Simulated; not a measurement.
# Sn4Pd4Sm4, PBE: a self-consistent calculation at fixed positions

Program: an electronic-structure code (development build), plane waves with its own PAW datasets. The cell is strained, with displaced atoms. It was generated, and needn't be a real material.

## Input

Lengths are in Å, energies in eV and positions fractional. Keys for the starting density, mixing and convergence are left out.

```yaml
crystal:
  lattice:
    - [7.273759, -0.008031, 0.013994]
    - [-0.005083, 4.701465, 0.093167]
    - [0.015179, 0.159666, 7.851488]
  atoms:
    - { symbol: Sn, position: [0.286739, 0.224836, 0.39332] }
    - { symbol: Sn, position: [0.225675, 0.730228, 0.918754] }
    - { symbol: Sn, position: [0.785174, 0.228052, 0.08291] }
    - { symbol: Sn, position: [0.685031, 0.724112, 0.570261] }
    - { symbol: Pd, position: [0.205444, 0.267244, 0.072628] }
    - { symbol: Pd, position: [0.312347, 0.7588, 0.566745] }
    - { symbol: Pd, position: [0.68108, 0.214464, 0.46741] }
    - { symbol: Pd, position: [0.815808, 0.764638, 0.899781] }
    - { symbol: Sm, position: [0.993445, 0.22611, 0.716415] }
    - { symbol: Sm, position: [0.490696, 0.717745, 0.192371] }
    - { symbol: Sm, position: [0.466922, 0.302298, 0.81082] }
    - { symbol: Sm, position: [0.997563, 0.771868, 0.287898] }
kpoints:
  mp_grid: { grid: [3, 4, 3], shift: [0.0, 0.0, 0.5] }
magnetization:
  spin_polarized: false
scf:
  occupations: { method: fermi_dirac }
  lower_state_search: "off"
hamiltonian:
  pseudopotentials: { kind: paw }
  xc: pbe
basis:
  ecutwfc: 420
```

## Result

- Free energy: -84956.6739 eV per cell, -7079.7228 eV per atom (its zero depends on the PAW datasets)
- Energy extrapolated to zero smearing: -84955.1244 eV per cell
- Valence electrons: 192
- k-points at the start of the run: 19
- Spin: not polarised

Electrons near each atom are the smooth valence density's integral over a sphere (radii in Å: Sn 1.40, Pd 1.40, Sm 1.40). The spheres may overlap, only waves up to 11 Å⁻¹ are summed, and the values aren't ionic charges.

| Atom | Electrons |
|---|---|
| Sn 1 | 12.49 |
| Sn 2 | 12.60 |
| Sn 3 | 12.39 |
| Sn 4 | 12.58 |
| Pd 5 | 17.53 |
| Pd 6 | 17.39 |
| Pd 7 | 17.45 |
| Pd 8 | 17.33 |
| Sm 9 | 13.71 |
| Sm 10 | 13.76 |
| Sm 11 | 13.81 |
| Sm 12 | 13.71 |

Long-wave Fourier components of the smooth valence density, as the integral over the cell of the density times exp(-iG·r), in electrons:

| h k l | d, Å | Re | Im |
|---|---|---|---|
| 0 0 1 | 7.847 | 1.60 | 3.32 |
| 1 0 0 | 7.274 | -4.96 | -4.83 |
| 1 0 1 | 5.345 | 10.7 | -4.60 |
| 1 0 -1 | 5.324 | 21.0 | -5.33 |
| 0 1 0 | 4.699 | 1.14 | 0.80 |
| 0 1 1 | 4.104 | -8.98 | -5.14 |
| 0 1 -1 | 3.962 | -4.02 | 0.89 |
| 1 -1 0 | 3.951 | 8.87 | 5.97 |
| 1 1 0 | 3.943 | 6.51 | 4.50 |
| 0 0 2 | 3.923 | 18.2 | 0.21 |
| 2 0 0 | 3.637 | -31.1 | 7.05 |
| 1 1 1 | 3.575 | -9.79 | 9.32 |
| 1 -1 -1 | 3.575 | 17.3 | 2.88 |
| 1 -1 1 | 3.485 | 14.8 | 4.49 |

This state isn't known to be the ground state. Spin polarisation was switched off, and a magnetic state may lie much lower.
